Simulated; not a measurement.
# Ni4Lu2, PBE: a self-consistent calculation at fixed positions

Program: an electronic-structure code (development build), plane waves with its own PAW datasets. The cell is a slab in vacuum. It was generated, and needn't be a real material.

## Input

Lengths are in Å, energies in eV and positions fractional. Keys for the starting density, mixing and convergence are left out.

```yaml
crystal:
  lattice:
    - [7.006214, 0.0, 0.0]
    - [-0.020748, -4.88899, 0.0]
    - [0.0, 0.0, 14.506487]
  atoms:
    - { symbol: Ni, position: [0.744394, 0.369631, 0.049835] }
    - { symbol: Ni, position: [0.500477, 0.145781, 0.121415] }
    - { symbol: Ni, position: [0.750557, 0.855857, 0.054234] }
    - { symbol: Ni, position: [0.990484, 0.596524, 0.131905] }
    - { symbol: Lu, position: [0.118677, 0.124269, 0.036568] }
    - { symbol: Lu, position: [0.371778, 0.621518, 0.043515] }
kpoints:
  mp_grid: { grid: [3, 4, 1], shift: [0.5, 0.5, 0.0] }
magnetization:
  spin_polarized: false
scf:
  occupations: { method: fermi_dirac }
  lower_state_search: "off"
hamiltonian:
  pseudopotentials: { kind: paw }
  xc: pbe
basis:
  ecutwfc: 420
```

## Result

- Free energy: -52817.5157 eV per cell, -8802.9193 eV per atom (its zero depends on the PAW datasets)
- Energy extrapolated to zero smearing: -52817.3379 eV per cell
- Valence electrons: 122
- k-points at the start of the run: 6
- Spin: not polarised

Electrons near each atom are the smooth valence density's integral over a sphere (radii in Å: Ni 1.38, Lu 1.40). The spheres may overlap, only waves up to 11 Å⁻¹ are summed, and the values aren't ionic charges.

| Atom | Electrons |
|---|---|
| Ni 1 | 17.57 |
| Ni 2 | 17.41 |
| Ni 3 | 17.48 |
| Ni 4 | 17.33 |
| Lu 5 | 22.80 |
| Lu 6 | 22.83 |

Long-wave Fourier components of the smooth valence density, as its integral over the cell times exp(-iG·r), in electrons:

| h k l | d, Å | Re | Im |
|---|---|---|---|
| 0 0 1 | 14.507 | 106 | -49.0 |
| 0 0 2 | 7.253 | 66.7 | -77.1 |
| 1 0 0 | 7.006 | 0.37 | 3.21 |
| 1 0 1 | 6.309 | 3.37 | 2.06 |
| 1 0 -1 | 6.309 | -3.85 | 2.35 |
| 1 0 2 | 5.039 | 4.96 | 0.64 |
| 1 0 -2 | 5.039 | -7.20 | -1.52 |
| 0 1 0 | 4.889 | -4.73 | -2.95 |
| 0 0 3 | 4.835 | 25.2 | -77.5 |
| 0 1 1 | 4.633 | -3.91 | 1.01 |
| 0 1 -1 | 4.633 | -2.10 | -6.32 |
| 0 1 2 | 4.054 | -0.77 | 2.79 |
| 0 1 -2 | 4.054 | 2.22 | -6.40 |
| 1 -1 0 | 4.017 | -0.37 | -2.59 |

This state isn't known to be the ground state.
